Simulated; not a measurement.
# C2H4Br2F2, r2SCAN: a self-consistent calculation at fixed positions

Program: an electronic-structure code (development build), plane waves with its own PAW datasets. The cell is a known structure type with other elements put in, at an estimated volume. It was generated, and needn't be a real material.

## Input

Lengths are in Å, energies in eV and positions fractional. Keys for the starting density, mixing and convergence are left out.

```yaml
crystal:
  lattice:
    - [7.008058, 0.0, 0.0]
    - [0.0, 4.295071, 0.0]
    - [-1.624251, 0.0, 4.938747]
  atoms:
    - { symbol: C, position: [0.1916, 0.8602, 0.3506] }
    - { symbol: C, position: [0.8084, 0.3602, 0.6494] }
    - { symbol: H, position: [0.15, 0.6089, 0.292] }
    - { symbol: H, position: [0.85, 0.1089, 0.708] }
    - { symbol: H, position: [0.265, 0.894, 0.572] }
    - { symbol: H, position: [0.735, 0.394, 0.428] }
    - { symbol: Br, position: [0.3661, 0.9939, 0.1699] }
    - { symbol: Br, position: [0.6339, 0.4939, 0.8301] }
    - { symbol: F, position: [0.014, 0.0425, 0.2628] }
    - { symbol: F, position: [0.986, 0.5425, 0.7372] }
kpoints:
  mp_grid: { grid: [3, 4, 4], shift: [0.0, 0.5, 0.5] }
magnetization:
  spin_polarized: false
scf:
  occupations: { method: fermi_dirac }
  lower_state_search: "off"
hamiltonian:
  pseudopotentials: { kind: paw }
  xc: r2scan
basis:
  ecutwfc: 500
```

## Result

- Free energy: -7771.7691 eV per cell, -777.1769 eV per atom (its zero depends on the PAW datasets)
- Energy extrapolated to zero smearing: -7771.7691 eV per cell
- Valence electrons: 40
- k-points at the start of the run: 12
- Spin: not polarised

Electrons near each atom are the smooth valence density's integral over a sphere (radii in Å: C 1.06, H 0.66, Br 1.40, F 0.96). The spheres may overlap, only waves up to 11 Å⁻¹ are summed, and the values aren't ionic charges.

| Atom | Electrons |
|---|---|
| C 1 | 4.53 |
| C 2 | 4.53 |
| H 3 | 0.83 |
| H 4 | 0.83 |
| H 5 | 0.85 |
| H 6 | 0.85 |
| Br 7 | 6.31 |
| Br 8 | 6.31 |
| F 9 | 6.80 |
| F 10 | 6.80 |

Long-wave Fourier components of the smooth valence density, as its integral over the cell times exp(-iG·r), in electrons:

| h k l | d, Å | Re | Im |
|---|---|---|---|
| 1 0 0 | 6.657 | 8.89 | 0.00 |
| 0 0 1 | 4.939 | -1.83 | 0.00 |
| 1 0 -1 | 4.737 | 7.12 | 0.00 |
| 1 1 0 | 3.609 | 5.34 | -9.78 |
| 1 -1 0 | 3.609 | -5.34 | -9.78 |
| 1 0 1 | 3.480 | -14.2 | 0.00 |
| 2 0 0 | 3.329 | 4.99 | 0.00 |
| 2 0 -1 | 3.275 | 2.03 | 0.00 |
| 0 1 1 | 3.241 | 0.70 | -17.4 |
| 0 1 -1 | 3.241 | -0.70 | 17.4 |
| 1 1 -1 | 3.182 | -1.34 | 7.43 |
| 1 -1 -1 | 3.182 | 1.34 | 7.43 |
| 1 1 1 | 2.704 | -3.97 | -6.85 |
| 1 -1 1 | 2.704 | 3.97 | -6.85 |

This state isn't known to be the ground state.
